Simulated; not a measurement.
# Ni2Se2Tl, PBE: a self-consistent calculation at fixed positions

Program: an electronic-structure code (development build), plane waves with its own PAW datasets. The cell is strained, with displaced atoms. It was generated, and needn't be a real material.

## Input

Lengths are in Å, energies in eV and positions fractional. Keys for the starting density, mixing and convergence are left out.

```yaml
crystal:
  lattice:
    - [-0.031368, 3.939074, -0.010629]
    - [3.814466, -0.031368, 0.038996]
    - [1.823917, 1.972287, -6.706413]
  atoms:
    - { symbol: Ni, position: [0.744626, 0.21861, 0.502952] }
    - { symbol: Ni, position: [0.262969, 0.740914, 0.479879] }
    - { symbol: Se, position: [0.35423, 0.380431, 0.286947] }
    - { symbol: Se, position: [0.611746, 0.628586, 0.730986] }
    - { symbol: Tl, position: [0.004826, 0.991236, 0.003295] }
kpoints:
  mp_grid: { grid: [5, 5, 3], shift: [0.0, 0.0, 0.0] }
magnetization:
  spin_polarized: false
scf:
  occupations: { method: fermi_dirac }
  lower_state_search: "off"
hamiltonian:
  pseudopotentials: { kind: paw }
  xc: pbe
basis:
  ecutwfc: 420
```

## Result

- Free energy: -34062.7528 eV per cell, -6812.5506 eV per atom (its zero depends on the PAW datasets)
- Energy extrapolated to zero smearing: -34062.6641 eV per cell
- Valence electrons: 81
- k-points at the start of the run: 38
- Spin: not polarised

Electrons near each atom are the smooth valence density's integral over a sphere (radii in Å: Ni 1.38, Se 1.40, Tl 1.40). The spheres may overlap, only waves up to 11 Å⁻¹ are summed, and the values aren't ionic charges.

| Atom | Electrons |
|---|---|
| Ni 1 | 17.61 |
| Ni 2 | 17.75 |
| Se 3 | 15.24 |
| Se 4 | 15.02 |
| Tl 5 | 11.17 |

Long-wave Fourier components of the smooth valence density, as the integral over the cell of the density times exp(-iG·r), in electrons:

| h k l | d, Å | Re | Im |
|---|---|---|---|
| 0 0 1 | 6.720 | -27.6 | -1.75 |
| 1 0 1 | 3.785 | -6.55 | -1.19 |
| 1 0 0 | 3.774 | -10.2 | -2.01 |
| 0 1 0 | 3.688 | -6.98 | 1.23 |
| 0 1 1 | 3.649 | -5.39 | 1.43 |
| 0 0 2 | 3.360 | 14.1 | 5.21 |
| 1 0 2 | 2.966 | 28.5 | -0.39 |
| 1 0 -1 | 2.950 | 27.9 | 2.56 |
| 0 1 -1 | 2.933 | 20.3 | 0.71 |
| 0 1 2 | 2.875 | 23.6 | -3.08 |
| 1 -1 0 | 2.762 | 0.84 | 6.19 |
| 1 1 1 | 2.718 | 0.73 | -3.59 |
| 1 -1 1 | 2.571 | 27.7 | -3.29 |
| 1 -1 -1 | 2.538 | 26.1 | -6.19 |

This state isn't known to be the ground state. Spin polarisation was switched off, and a magnetic state may lie much lower.
